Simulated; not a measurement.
# As, r2SCAN: a self-consistent calculation at fixed positions

Program: an electronic-structure code (development build), plane waves with its own PAW datasets. The system is an isolated atom, molecule or cluster in a periodic box.

## Input

Lengths are in Å, energies in eV and positions fractional. Keys for the starting density, mixing and convergence are left out.

```yaml
crystal:
  lattice:
    - [7.934253, 0.0, 0.0]
    - [0.0, 7.934253, 0.0]
    - [0.0, 0.0, 7.934253]
  atoms:
    - { symbol: As, position: [0.5, 0.5, 0.5], spin: 3.0 }
kpoints:
  mp_grid: { grid: [1, 1, 1], shift: [0.0, 0.0, 0.0] }
magnetization:
  spin_polarized: true
scf:
  occupations: { method: fermi_dirac }
hamiltonian:
  pseudopotentials: { kind: paw }
  xc: r2scan
basis:
  ecutwfc: 500
```

## Result

- Free energy: -4861.6986 eV per cell, -4861.6986 eV per atom (its zero depends on the PAW datasets)
- Energy extrapolated to zero smearing: -4861.6986 eV per cell
- Valence electrons: 15
- k-points at the start of the run: 1
- Spin: collinear
- Total spin moment of the cell: about 3.0 μB

Electrons near each atom are the smooth valence density's integral over a sphere (radii in Å: As 1.40). The spheres may overlap, only waves up to 11 Å⁻¹ are summed, and the values aren't ionic charges. The spin moments are the program's own, from other spheres that don't overlap.

| Atom | Electrons | Spin moment, μB |
|---|---|---|
| As 1 | 13.48 | 3.00 |

Long-wave Fourier components of the smooth valence density, as its integral over the cell times exp(-iG·r), in electrons:

| h k l | d, Å | Re | Im |
|---|---|---|---|
| 0 0 1 | 7.934 | -14.0 | 0.00 |
| 0 1 0 | 7.934 | -14.0 | 0.00 |
| 1 0 0 | 7.934 | -14.0 | 0.00 |
| 0 1 1 | 5.610 | 13.1 | 0.00 |
| 0 1 -1 | 5.610 | 13.1 | 0.00 |
| 1 0 1 | 5.610 | 13.1 | 0.00 |
| 1 0 -1 | 5.610 | 13.1 | 0.00 |
| 1 1 0 | 5.610 | 13.1 | 0.00 |
| 1 -1 0 | 5.610 | 13.1 | 0.00 |
| 1 1 1 | 4.581 | -12.3 | 0.00 |
| 1 1 -1 | 4.581 | -12.3 | 0.00 |
| 1 -1 1 | 4.581 | -12.3 | 0.00 |
| 1 -1 -1 | 4.581 | -12.3 | 0.00 |
| 0 0 2 | 3.967 | 11.6 | 0.00 |

This state isn't known to be the ground state.
